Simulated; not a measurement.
# Ba2S6Ta2, PBE: a self-consistent calculation at fixed positions

Program: an electronic-structure code (development build), plane waves with its own PAW datasets. The cell is a slab in vacuum. It was generated, and needn't be a real material.

## Input

Lengths are in Å, energies in eV and positions fractional. Keys for the starting density, mixing and convergence are left out.

```yaml
crystal:
  lattice:
    - [6.79265, 0.0, 0.0]
    - [-0.004848, -5.513903, 0.0]
    - [0.0, 0.0, 22.8562461]
  atoms:
    - { symbol: Ba, position: [0.5634, 0.730509, 0.4349319] }
    - { symbol: Ba, position: [0.053432, 0.29147, 0.51805945] }
    - { symbol: S, position: [0.29079, 0.253938, 0.39288654] }
    - { symbol: S, position: [0.055833, 0.756203, 0.42287007] }
    - { symbol: S, position: [0.80296, 0.295737, 0.3861563] }
    - { symbol: S, position: [0.317989, 0.777114, 0.55900673] }
    - { symbol: S, position: [0.571064, 0.229946, 0.51447944] }
    - { symbol: S, position: [0.805424, 0.782067, 0.56908587] }
    - { symbol: Ta, position: [0.565275, 0.01, 0.6138437] }
    - { symbol: Ta, position: [0.576579, 0.543534, 0.61052384] }
kpoints:
  mp_grid: { grid: [3, 3, 1], shift: [0.0, 0.5, 0.0] }
magnetization:
  spin_polarized: false
scf:
  occupations: { method: fermi_dirac }
hamiltonian:
  pseudopotentials: { kind: paw }
  xc: pbe
basis:
  ecutwfc: 420
efield:
  axis: 3
  dipole_correction: true
```

## Result

- Free energy: -37177.3220 eV per cell, -3717.7322 eV per atom (its zero depends on the PAW datasets)
- Energy extrapolated to zero smearing: -37177.0959 eV per cell
- Valence electrons: 82
- k-points at the start of the run: 5
- Spin: not polarised

Electrons near each atom are the smooth valence density's integral over a sphere (radii in Å: Ba 1.40, S 1.32, Ta 1.40). The spheres may overlap, only waves up to 11 Å⁻¹ are summed, and the values aren't ionic charges.

| Atom | Electrons |
|---|---|
| Ba 1 | 7.32 |
| Ba 2 | 7.31 |
| S 3 | 4.91 |
| S 4 | 4.95 |
| S 5 | 4.92 |
| S 6 | 5.37 |
| S 7 | 5.24 |
| S 8 | 5.60 |
| Ta 9 | 11.29 |
| Ta 10 | 11.28 |

Long-wave Fourier components of the smooth valence density, as its integral over the cell times exp(-iG·r), in electrons:

| h k l | d, Å | Re | Im |
|---|---|---|---|
| 0 0 1 | 22.856 | -69.2 | 8.57 |
| 0 0 2 | 11.428 | 37.6 | -12.8 |
| 0 0 3 | 7.619 | -2.90 | 11.3 |
| 1 0 0 | 6.793 | -19.6 | 10.5 |
| 1 0 1 | 6.511 | 8.82 | -20.2 |
| 1 0 -1 | 6.511 | 20.8 | 4.49 |
| 1 0 2 | 5.839 | 5.54 | 19.2 |
| 1 0 -2 | 5.839 | -12.0 | -16.2 |
| 0 0 4 | 5.714 | -20.3 | -5.99 |
| 0 1 0 | 5.514 | -1.26 | 2.34 |
| 0 1 1 | 5.360 | -3.79 | -0.14 |
| 0 1 -1 | 5.360 | 6.07 | -4.29 |
| 1 0 3 | 5.070 | -15.8 | -8.52 |
| 1 0 -3 | 5.070 | -1.52 | 18.4 |

This state isn't known to be the ground state.
